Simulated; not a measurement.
# K4S8As4, r2SCAN: a self-consistent calculation at fixed positions

Program: an electronic-structure code (development build), plane waves with its own PAW datasets. The cell is a slab in vacuum. It was generated, and needn't be a real material.

## Input

Lengths are in Å, energies in eV and positions fractional. Keys for the starting density, mixing and convergence are left out.

```yaml
crystal:
  lattice:
    - [6.329904, 0.0, 0.0]
    - [-1.943211, -6.115798, 0.0]
    - [0.0, 0.0, 20.618574]
  atoms:
    - { symbol: K, position: [0.141681, 0.131003, 0.371013] }
    - { symbol: S, position: [0.889499, 0.797255, 0.497475] }
    - { symbol: S, position: [0.466691, 0.268042, 0.502178] }
    - { symbol: S, position: [0.122767, 0.040185, 0.208213] }
    - { symbol: K, position: [0.407826, 0.729871, 0.513334] }
    - { symbol: As, position: [0.789171, 0.012676, 0.186688] }
    - { symbol: As, position: [0.664111, 0.702238, 0.344126] }
    - { symbol: S, position: [0.3346, 0.661523, 0.377378] }
    - { symbol: S, position: [0.60483, 0.610764, 0.221776] }
    - { symbol: S, position: [0.004785, 0.493597, 0.095512] }
    - { symbol: S, position: [0.720348, 0.398491, 0.371771] }
    - { symbol: K, position: [0.46069, 0.376652, 0.087744] }
    - { symbol: As, position: [0.822555, 0.447716, 0.472622] }
    - { symbol: S, position: [0.711084, 0.883678, 0.076767] }
    - { symbol: As, position: [0.100211, 0.789753, 0.04408] }
    - { symbol: K, position: [0.09839, 0.58948, 0.234712] }
kpoints:
  mp_grid: { grid: [3, 3, 1], shift: [0.0, 0.5, 0.0] }
magnetization:
  spin_polarized: false
scf:
  occupations: { method: fermi_dirac }
  lower_state_search: "off"
hamiltonian:
  pseudopotentials: { kind: paw }
  xc: r2scan
basis:
  ecutwfc: 500
```

## Result

- Free energy: -32883.1082 eV per cell, -2055.1943 eV per atom (its zero depends on the PAW datasets)
- Energy extrapolated to zero smearing: -32882.9621 eV per cell
- Valence electrons: 144
- k-points at the start of the run: 5
- Spin: not polarised

Electrons near each atom are the smooth valence density's integral over a sphere (radii in Å: K 1.40, S 1.32, As 1.40). The spheres may overlap, only waves up to 11 Å⁻¹ are summed, and the values aren't ionic charges.

| Atom | Electrons |
|---|---|
| K 1 | 7.81 |
| S 2 | 5.30 |
| S 3 | 5.23 |
| S 4 | 5.41 |
| K 5 | 7.87 |
| As 6 | 14.01 |
| As 7 | 14.22 |
| S 8 | 5.41 |
| S 9 | 5.18 |
| S 10 | 5.36 |
| S 11 | 5.54 |
| K 12 | 7.81 |
| As 13 | 14.28 |
| S 14 | 5.14 |
| As 15 | 13.86 |
| K 16 | 7.87 |

Long-wave Fourier components of the smooth valence density, as the integral over the cell of the density times exp(-iG·r), in electrons:

| h k l | d, Å | Re | Im |
|---|---|---|---|
| 0 0 1 | 20.619 | -17.0 | -77.6 |
| 0 0 2 | 10.309 | 20.0 | -5.23 |
| 0 0 3 | 6.873 | -16.6 | -27.3 |
| 0 1 0 | 6.116 | -13.4 | 27.2 |
| 1 0 0 | 6.033 | 9.20 | 19.2 |
| 0 1 1 | 5.863 | 31.8 | 6.12 |
| 0 1 -1 | 5.863 | 5.16 | 1.18 |
| 1 0 1 | 5.790 | 27.9 | -19.8 |
| 1 0 -1 | 5.790 | -0.47 | -6.06 |
| 0 1 2 | 5.260 | -13.1 | -9.35 |
| 0 1 -2 | 5.260 | -12.7 | 17.3 |
| 1 0 2 | 5.207 | -4.07 | -12.4 |
| 1 0 -2 | 5.207 | 4.29 | 3.88 |
| 0 0 4 | 5.155 | 9.13 | -5.99 |

This state isn't known to be the ground state.
